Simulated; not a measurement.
# Ni2Ge2Tb2, r2SCAN +U: a self-consistent calculation at fixed positions

Program: an electronic-structure code (development build), plane waves with its own PAW datasets. The cell is a known structure type with other elements put in, at an estimated volume. It was generated, and needn't be a real material.

## Input

Lengths are in Å, energies in eV and positions fractional. Keys for the starting density, mixing and convergence are left out.

```yaml
crystal:
  lattice:
    - [3.91391696, 0.0, 0.0]
    - [0.0, 3.91391696, 0.0]
    - [0.0, 0.0, 7.39855253]
  atoms:
    - { symbol: Ni, position: [0.75, 0.25, 0.0] }
    - { symbol: Ni, position: [0.25, 0.75, 0.0] }
    - { symbol: Ge, position: [0.25, 0.25, 0.247] }
    - { symbol: Ge, position: [0.75, 0.75, 0.753] }
    - { symbol: Tb, position: [0.25, 0.25, 0.656] }
    - { symbol: Tb, position: [0.75, 0.75, 0.344] }
kpoints:
  mp_grid: { grid: [5, 5, 3], shift: [0.0, 0.0, 0.5] }
magnetization:
  spin_polarized: false
scf:
  occupations: { method: gaussian, width: 0.1414 }
hamiltonian:
  pseudopotentials: { kind: paw }
  xc: r2scan
  hubbard:
    projectors: all-electron-ortho-atomic
    sites:
      - { species: Ni, l: d, u_eff: 2.52 }
      - { species: Tb, l: f, u_eff: 3.56 }
basis:
  ecutwfc: 500
```

## Result

- Free energy: -40198.1610 eV per cell, -6699.6935 eV per atom (its zero depends on the PAW datasets)
- Energy extrapolated to zero smearing: -40198.1189 eV per cell
- Valence electrons: 102
- k-points at the start of the run: 38 (the crystal's symmetry wasn't imposed)
- Spin: not polarised

Electrons near each atom are the smooth valence density's integral over a sphere (radii in Å: Ni 1.38, Ge 1.40, Tb 1.40). The spheres may overlap, only waves up to 11 Å⁻¹ are summed, and the values aren't ionic charges.

| Atom | Electrons |
|---|---|
| Ni 1 | 17.46 |
| Ni 2 | 17.45 |
| Ge 3 | 13.14 |
| Ge 4 | 13.14 |
| Tb 5 | 16.77 |
| Tb 6 | 16.77 |

Eigenvalues of the Hubbard occupation matrices (for one spin):

- Ni 1 3d: 0.82 0.86 0.91 0.91 0.96
- Ni 2 3d: 0.81 0.88 0.91 0.91 0.96
- Tb 5 4f: 0.01 0.03 0.03 1.00 1.00 1.00 1.00
- Tb 6 4f: 0.01 0.03 0.03 1.00 1.00 1.00 1.00

Long-wave Fourier components of the smooth valence density, as its integral over the cell times exp(-iG·r), in electrons:

| h k l | d, Å | Re | Im |
|---|---|---|---|
| 0 0 1 | 7.399 | 15.7 | 0.00 |
| 0 0 2 | 3.699 | -2.02 | 0.00 |
| 0 1 1 | 3.460 | 0.15 | 0.00 |
| 0 1 -1 | 3.460 | -0.15 | 0.00 |
| 1 0 1 | 3.460 | 0.15 | 0.00 |
| 1 0 -1 | 3.460 | -0.15 | 0.00 |
| 1 1 0 | 2.768 | -13.7 | 0.00 |
| 1 -1 0 | 2.768 | 13.7 | 0.00 |
| 0 1 2 | 2.688 | -20.0 | -0.01 |
| 0 1 -2 | 2.688 | 20.0 | -0.01 |
| 1 0 2 | 2.688 | -20.0 | 0.01 |
| 1 0 -2 | 2.688 | 20.0 | 0.01 |
| 1 1 1 | 2.592 | 36.3 | 0.00 |
| 1 1 -1 | 2.592 | 36.3 | 0.00 |

This state isn't known to be the ground state.
